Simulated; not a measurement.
# O12Ba, PBE: a self-consistent calculation at fixed positions

Program: an electronic-structure code (development build), plane waves with its own PAW datasets. The system is an isolated atom, molecule or cluster in a periodic box.

## Input

Lengths are in Å, energies in eV and positions fractional. Keys for the starting density, mixing and convergence are left out.

```yaml
crystal:
  lattice:
    - [16.777096, 0.0, 0.0]
    - [0.0, 16.777096, 0.0]
    - [0.0, 0.0, 16.777096]
  atoms:
    - { symbol: O, position: [0.323205272, 0.493732752, 0.495578499] }
    - { symbol: O, position: [0.406175038, 0.350024896, 0.495578499] }
    - { symbol: O, position: [0.406175038, 0.445830229, 0.360047375] }
    - { symbol: O, position: [0.676794728, 0.493732752, 0.495578499] }
    - { symbol: O, position: [0.593824962, 0.350024896, 0.495578499] }
    - { symbol: O, position: [0.593824962, 0.445830229, 0.360047375] }
    - { symbol: O, position: [0.417030234, 0.656242361, 0.495578499] }
    - { symbol: O, position: [0.582969766, 0.656242361, 0.495578499] }
    - { symbol: O, position: [0.5, 0.608339838, 0.360047375] }
    - { symbol: Ba, position: [0.5, 0.5, 0.5] }
    - { symbol: O, position: [0.582969766, 0.547902515, 0.648657095] }
    - { symbol: O, position: [0.5, 0.404194658, 0.648657095] }
    - { symbol: O, position: [0.417030234, 0.547902515, 0.648657095] }
kpoints:
  mp_grid: { grid: [1, 1, 1], shift: [0.0, 0.0, 0.0] }
magnetization:
  spin_polarized: false
scf:
  occupations: { method: cold, width: 0.1686 }
  lower_state_search: "off"
hamiltonian:
  pseudopotentials: { kind: paw }
  xc: pbe
basis:
  ecutwfc: 420
```

## Result

- Free energy: -12691.9141 eV per cell, -976.3011 eV per atom (its zero depends on the PAW datasets)
- Energy extrapolated to zero smearing: -12691.8224 eV per cell
- Valence electrons: 82
- k-points at the start of the run: 1
- Spin: not polarised

Electrons near each atom are the smooth valence density's integral over a sphere (radii in Å: O 0.95, Ba 1.40). The spheres may overlap, only waves up to 11 Å⁻¹ are summed, and the values aren't ionic charges.

| Atom | Electrons |
|---|---|
| O 1 | 5.03 |
| O 2 | 5.03 |
| O 3 | 5.03 |
| O 4 | 5.03 |
| O 5 | 5.03 |
| O 6 | 5.03 |
| O 7 | 5.03 |
| O 8 | 5.03 |
| O 9 | 5.03 |
| Ba 10 | 7.30 |
| O 11 | 5.04 |
| O 12 | 5.04 |
| O 13 | 5.04 |

Long-wave Fourier components of the smooth valence density, as its integral over the cell times exp(-iG·r), in electrons:

| h k l | d, Å | Re | Im |
|---|---|---|---|
| 0 0 1 | 16.777 | -67.0 | -0.41 |
| 0 1 0 | 16.777 | -66.9 | -0.28 |
| 1 0 0 | 16.777 | -66.9 | 0.00 |
| 0 1 1 | 11.863 | 53.3 | 0.08 |
| 0 1 -1 | 11.863 | 53.9 | 0.43 |
| 1 0 1 | 11.863 | 53.6 | -0.17 |
| 1 0 -1 | 11.863 | 53.6 | 0.17 |
| 1 1 0 | 11.863 | 53.9 | -0.52 |
| 1 -1 0 | 11.863 | 53.9 | 0.52 |
| 1 1 1 | 9.686 | -42.8 | 1.14 |
| 1 1 -1 | 9.686 | -41.6 | -0.19 |
| 1 -1 1 | 9.686 | -41.6 | 0.19 |
| 1 -1 -1 | 9.686 | -42.8 | -1.14 |
| 0 0 2 | 8.389 | 34.3 | 2.44 |

This state isn't known to be the ground state.
